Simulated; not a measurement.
# SnS2, r2SCAN: a self-consistent calculation at fixed positions

Program: an electronic-structure code (development build), plane waves with its own PAW datasets. The cell matches entry 7038074 of the Crystallography Open Database, at 1.032 times its volume per atom.

## Input

Lengths are in Å, energies in eV and positions fractional. Keys for the starting density, mixing and convergence are left out.

```yaml
crystal:
  lattice:
    - [3.614444, 0.0, 0.0]
    - [-1.807222, 3.1302039, 0.0]
    - [0.0, 0.0, 5.45006333]
  atoms:
    - { symbol: Sn, position: [0.0, 0.0, 0.0] }
    - { symbol: S, position: [0.6667, 0.3333, 0.7299] }
    - { symbol: S, position: [0.3333, 0.6667, 0.2701] }
kpoints:
  mp_grid: { grid: [6, 6, 4], shift: [0.0, 0.0, 0.5] }
magnetization:
  spin_polarized: false
scf:
  occupations: { method: fermi_dirac }
  lower_state_search: "off"
hamiltonian:
  pseudopotentials: { kind: paw }
  xc: r2scan
basis:
  ecutwfc: 500
```

## Result

- Free energy: -7851.5700 eV per cell, -2617.1900 eV per atom (its zero depends on the PAW datasets)
- Energy extrapolated to zero smearing: -7851.5699 eV per cell
- Valence electrons: 26
- k-points at the start of the run: 42
- Spin: not polarised

Electrons near each atom are the smooth valence density's integral over a sphere (radii in Å: Sn 1.40, S 1.32). The spheres may overlap, only waves up to 11 Å⁻¹ are summed, and the values aren't ionic charges.

| Atom | Electrons |
|---|---|
| Sn 1 | 12.27 |
| S 2 | 5.37 |
| S 3 | 5.37 |

Long-wave Fourier components of the smooth valence density, as its integral over the cell times exp(-iG·r), in electrons:

| h k l | d, Å | Re | Im |
|---|---|---|---|
| 0 0 1 | 5.450 | 10.2 | 0.00 |
| 0 1 0 | 3.130 | 5.54 | 0.00 |
| 1 0 0 | 3.130 | 5.54 | 0.00 |
| 1 -1 0 | 3.130 | 5.54 | 0.00 |
| 0 0 2 | 2.725 | 3.23 | 0.00 |
| 0 1 1 | 2.714 | 11.4 | 0.00 |
| 0 1 -1 | 2.714 | 3.87 | 0.00 |
| 1 0 1 | 2.714 | 3.87 | 0.00 |
| 1 0 -1 | 2.714 | 11.4 | 0.00 |
| 1 -1 1 | 2.714 | 11.4 | 0.00 |
| 1 -1 -1 | 2.714 | 3.87 | 0.00 |
| 0 1 2 | 2.055 | 6.07 | 0.00 |
| 0 1 -2 | 2.055 | 6.59 | 0.00 |
| 1 0 2 | 2.055 | 6.59 | 0.00 |

This state isn't known to be the ground state.
